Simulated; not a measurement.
# Cr2Mn4F2, PBEsol: a self-consistent calculation at fixed positions

Program: an electronic-structure code (development build), plane waves with its own PAW datasets. The cell is a known structure type with other elements put in, at an estimated volume. It was generated, and needn't be a real material.

## Input

Lengths are in Å, energies in eV and positions fractional. Keys for the starting density, mixing and convergence are left out.

```yaml
crystal:
  lattice:
    - [0.0, 4.16899712, 0.0]
    - [4.16899712, 0.0, 0.0]
    - [2.08449856, 2.08449856, -5.00060474]
  atoms:
    - { symbol: Cr, position: [0.5, 0.5, 0.0], spin: 3, spin_axis: [-0.85629, 0.22321, -0.46577] }
    - { symbol: Cr, position: [0.25, 0.75, 0.5], spin: 3, spin_axis: [0.9215, 0.19625, 0.33513] }
    - { symbol: Mn, position: [0.1595, 0.1595, 0.681], spin: 4.5, spin_axis: [0.93544, -0.13165, 0.32804] }
    - { symbol: Mn, position: [0.9095, 0.4095, 0.181], spin: 4.5, spin_axis: [-0.54044, 0.61426, 0.57499] }
    - { symbol: Mn, position: [0.5905, 0.0905, 0.819], spin: 4.5, spin_axis: [0.06987, 0.7566, 0.65014] }
    - { symbol: Mn, position: [0.8405, 0.8405, 0.319], spin: 4.5, spin_axis: [0.59473, -0.19414, 0.78013] }
    - { symbol: F, position: [0.0, 0.0, 0.0] }
    - { symbol: F, position: [0.75, 0.25, 0.5] }
kpoints:
  mp_grid: { grid: [5, 5, 4], shift: [0.5, 0.5, 0.0] }
magnetization:
  noncollinear: true
  spin_orbit: false
scf:
  occupations: { method: fermi_dirac, width: 0.0769 }
hamiltonian:
  pseudopotentials: { kind: paw }
  xc: pbesol
basis:
  ecutwfc: 420
```

## Result

- Free energy: -23759.1678 eV per cell, -2969.8960 eV per atom (its zero depends on the PAW datasets)
- Energy extrapolated to zero smearing: -23759.1178 eV per cell
- Valence electrons: 102
- k-points at the start of the run: 100
- Spin: spinor wavefunctions
- Total spin moment of the cell: about (0.0, 0.0, 0.0) μB

Electrons near each atom are the smooth valence density's integral over a sphere (radii in Å: Cr 1.40, Mn 1.40, F 0.96). The spheres may overlap, only waves up to 11 Å⁻¹ are summed, and the values aren't ionic charges. The spin moments are the program's own, under a smooth weight round each atom that overlaps its neighbours', so an atom can show some of a neighbour's spin and they needn't add up to the total.

| Atom | Electrons | Spin moment (x, y, z), μB |
|---|---|---|
| Cr 1 | 13.77 | 0.10, -1.65, -0.58 |
| Cr 2 | 13.77 | -0.10, 1.65, 0.58 |
| Mn 3 | 16.43 | 0.07, -1.21, -0.42 |
| Mn 4 | 16.43 | -0.07, 1.21, 0.42 |
| Mn 5 | 16.43 | -0.07, 1.21, 0.42 |
| Mn 6 | 16.43 | 0.07, -1.21, -0.42 |
| F 7 | 7.17 | 0.02, -0.41, -0.14 |
| F 8 | 7.17 | -0.02, 0.41, 0.14 |

Long-wave Fourier components of the smooth valence density, as its integral over the cell times exp(-iG·r), in electrons:

| h k l | d, Å | Re | Im |
|---|---|---|---|
| 0 1 0 | 3.848 | 7.74 | -7.74 |
| 0 1 1 | 3.848 | 7.74 | 7.74 |
| 1 0 0 | 3.848 | 7.74 | 7.74 |
| 1 0 1 | 3.848 | 7.74 | -7.74 |
| 0 1 2 | 2.604 | -22.5 | 22.5 |
| 0 1 -1 | 2.604 | -22.5 | -22.5 |
| 1 0 2 | 2.604 | -22.5 | -22.5 |
| 1 0 -1 | 2.604 | -22.5 | 22.5 |
| 1 1 0 | 2.539 | 10.6 | 0.00 |
| 1 1 2 | 2.539 | 10.6 | 0.00 |
| 1 -1 1 | 2.539 | 10.6 | 0.00 |
| 1 -1 -1 | 2.539 | 10.6 | 0.00 |
| 0 0 2 | 2.500 | 1.70 | 0.00 |
| 0 2 1 | 2.084 | 53.1 | 0.00 |

This state isn't known to be the ground state.
